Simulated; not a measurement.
# Se4Bi4Cl4, a composed functional: a self-consistent calculation at fixed positions

Program: an electronic-structure code (development build), plane waves with its own PAW datasets. The cell is a known structure type with other elements put in, at an estimated volume. It was generated, and needn't be a real material.

## Input

Lengths are in Å, energies in eV and positions fractional. Keys for the starting density, mixing and convergence are left out.

```yaml
crystal:
  lattice:
    - [7.814883, 0.0, 0.0]
    - [0.0, 4.028535, 0.0]
    - [0.0, 0.0, 10.074613]
  atoms:
    - { symbol: Se, position: [0.8214, 0.25, 0.9514] }
    - { symbol: Se, position: [0.6786, 0.75, 0.4514] }
    - { symbol: Se, position: [0.3214, 0.25, 0.5486] }
    - { symbol: Se, position: [0.1786, 0.75, 0.0486] }
    - { symbol: Bi, position: [0.13966, 0.25, 0.8677] }
    - { symbol: Bi, position: [0.36034, 0.75, 0.3677] }
    - { symbol: Bi, position: [0.63966, 0.25, 0.6323] }
    - { symbol: Bi, position: [0.86034, 0.75, 0.1323] }
    - { symbol: Cl, position: [0.5194, 0.25, 0.1927] }
    - { symbol: Cl, position: [0.9806, 0.75, 0.6927] }
    - { symbol: Cl, position: [0.0194, 0.25, 0.3073] }
    - { symbol: Cl, position: [0.4806, 0.75, 0.8073] }
kpoints:
  mp_grid: { grid: [3, 5, 2], shift: [0.5, 0.0, 0.0] }
magnetization:
  spin_polarized: false
scf:
  occupations: { method: fermi_dirac }
  lower_state_search: "off"
hamiltonian:
  pseudopotentials: { kind: paw }
  xc: { exchange: r2scan, correlation: pbesol }
basis:
  ecutwfc: 500
```

## Result

- Free energy: -75994.7530 eV per cell, -6332.8961 eV per atom (its zero depends on the PAW datasets)
- Energy extrapolated to zero smearing: -75994.7529 eV per cell
- Valence electrons: 152
- k-points at the start of the run: 12
- Spin: not polarised

Electrons near each atom are the smooth valence density's integral over a sphere (radii in Å: Se 1.40, Bi 1.40, Cl 1.28). The spheres may overlap, only waves up to 11 Å⁻¹ are summed, and the values aren't ionic charges.

| Atom | Electrons |
|---|---|
| Se 1 | 15.16 |
| Se 2 | 15.16 |
| Se 3 | 15.16 |
| Se 4 | 15.16 |
| Bi 5 | 12.67 |
| Bi 6 | 12.67 |
| Bi 7 | 12.67 |
| Bi 8 | 12.67 |
| Cl 9 | 6.22 |
| Cl 10 | 6.22 |
| Cl 11 | 6.22 |
| Cl 12 | 6.22 |

Long-wave Fourier components of the smooth valence density, as its integral over the cell times exp(-iG·r), in electrons:

| h k l | d, Å | Re | Im |
|---|---|---|---|
| 1 0 1 | 6.175 | 36.8 | 0.00 |
| 1 0 -1 | 6.175 | 36.8 | 0.00 |
| 0 0 2 | 5.037 | 24.2 | 0.00 |
| 1 0 2 | 4.234 | 6.35 | 0.00 |
| 1 0 -2 | 4.234 | -6.35 | 0.00 |
| 2 0 0 | 3.907 | -20.1 | 0.00 |
| 0 1 1 | 3.741 | 25.8 | 0.00 |
| 0 1 -1 | 3.741 | -25.8 | 0.00 |
| 2 0 1 | 3.643 | 11.7 | 0.00 |
| 2 0 -1 | 3.643 | -11.7 | 0.00 |
| 1 1 1 | 3.374 | 22.8 | 0.00 |
| 1 1 -1 | 3.374 | 22.8 | 0.00 |
| 1 -1 1 | 3.374 | -22.8 | 0.00 |
| 1 -1 -1 | 3.374 | -22.8 | 0.00 |

This state isn't known to be the ground state.
